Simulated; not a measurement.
# Ti2Fe2, r2SCAN with spin-orbit coupling: a self-consistent calculation at fixed positions

Program: an electronic-structure code (development build), plane waves with its own PAW datasets. The cell matches entry 1522778 of the Crystallography Open Database, at 1.048 times its volume per atom.

## Input

Lengths are in Å, energies in eV and positions fractional. Keys for the starting density, mixing and convergence are left out.

```yaml
crystal:
  lattice:
    - [3.02338, 0.0, 3.02338]
    - [0.0, 3.02338, 0.0]
    - [3.02338, 0.0, -3.02338]
  atoms:
    - { symbol: Ti, position: [0.0, 0.5, 0.5], spin: 1, spin_axis: [0.70711, 0.0, -0.70711] }
    - { symbol: Ti, position: [0.5, 0.5, 0.0], spin: 1, spin_axis: [0.70711, 0.0, -0.70711] }
    - { symbol: Fe, position: [0.0, 0.0, 0.0], spin: 4, spin_axis: [0.70711, 0.0, -0.70711] }
    - { symbol: Fe, position: [0.5, 0.0, 0.5], spin: 4, spin_axis: [0.70711, 0.0, -0.70711] }
kpoints:
  mp_grid: { grid: [4, 6, 4], shift: [0.0, 0.5, 0.0] }
magnetization:
  noncollinear: true
  spin_orbit: true
scf:
  occupations: { method: fermi_dirac }
hamiltonian:
  pseudopotentials: { kind: paw_fr }
  xc: r2scan
basis:
  ecutwfc: 500
```

## Result

- Free energy: -13977.3891 eV per cell, -3494.3473 eV per atom (its zero depends on the PAW datasets)
- Energy extrapolated to zero smearing: -13977.3452 eV per cell
- Valence electrons: 56
- k-points at the start of the run: 27
- Spin: spinor wavefunctions
- Total spin moment of the cell: about (0.8, 0.0, -0.8) μB

Electrons near each atom are the smooth valence density's integral over a sphere (radii in Å: Ti 1.40, Fe 1.40). The spheres may overlap, only waves up to 11 Å⁻¹ are summed, and the values aren't ionic charges. The spin moments are the program's own, under a smooth weight round each atom that overlaps its neighbours', so an atom can show some of a neighbour's spin and they needn't add up to the total.

| Atom | Electrons | Spin moment (x, y, z), μB |
|---|---|---|
| Ti 1 | 11.12 | -0.62, 0.00, 0.62 |
| Ti 2 | 11.12 | -0.62, 0.00, 0.62 |
| Fe 3 | 15.84 | 1.25, 0.00, -1.25 |
| Fe 4 | 15.84 | 1.25, 0.00, -1.25 |

Long-wave Fourier components of the smooth valence density, as its integral over the cell times exp(-iG·r), in electrons:

| h k l | d, Å | Re | Im |
|---|---|---|---|
| 0 1 0 | 3.023 | 8.39 | 0.00 |
| 1 0 1 | 3.023 | 8.37 | 0.00 |
| 1 0 -1 | 3.023 | 8.37 | 0.00 |
| 0 0 2 | 2.138 | 28.2 | 0.00 |
| 1 1 1 | 2.138 | 28.2 | 0.00 |
| 1 1 -1 | 2.138 | 28.2 | 0.00 |
| 1 -1 1 | 2.138 | 28.2 | 0.00 |
| 1 -1 -1 | 2.138 | 28.2 | 0.00 |
| 2 0 0 | 2.138 | 28.2 | 0.00 |
| 0 1 2 | 1.746 | 6.47 | 0.00 |
| 0 1 -2 | 1.746 | 6.47 | 0.00 |
| 2 1 0 | 1.746 | 6.47 | 0.00 |
| 2 -1 0 | 1.746 | 6.47 | 0.00 |
| 0 2 0 | 1.512 | 18.0 | 0.00 |

This state isn't known to be the ground state.
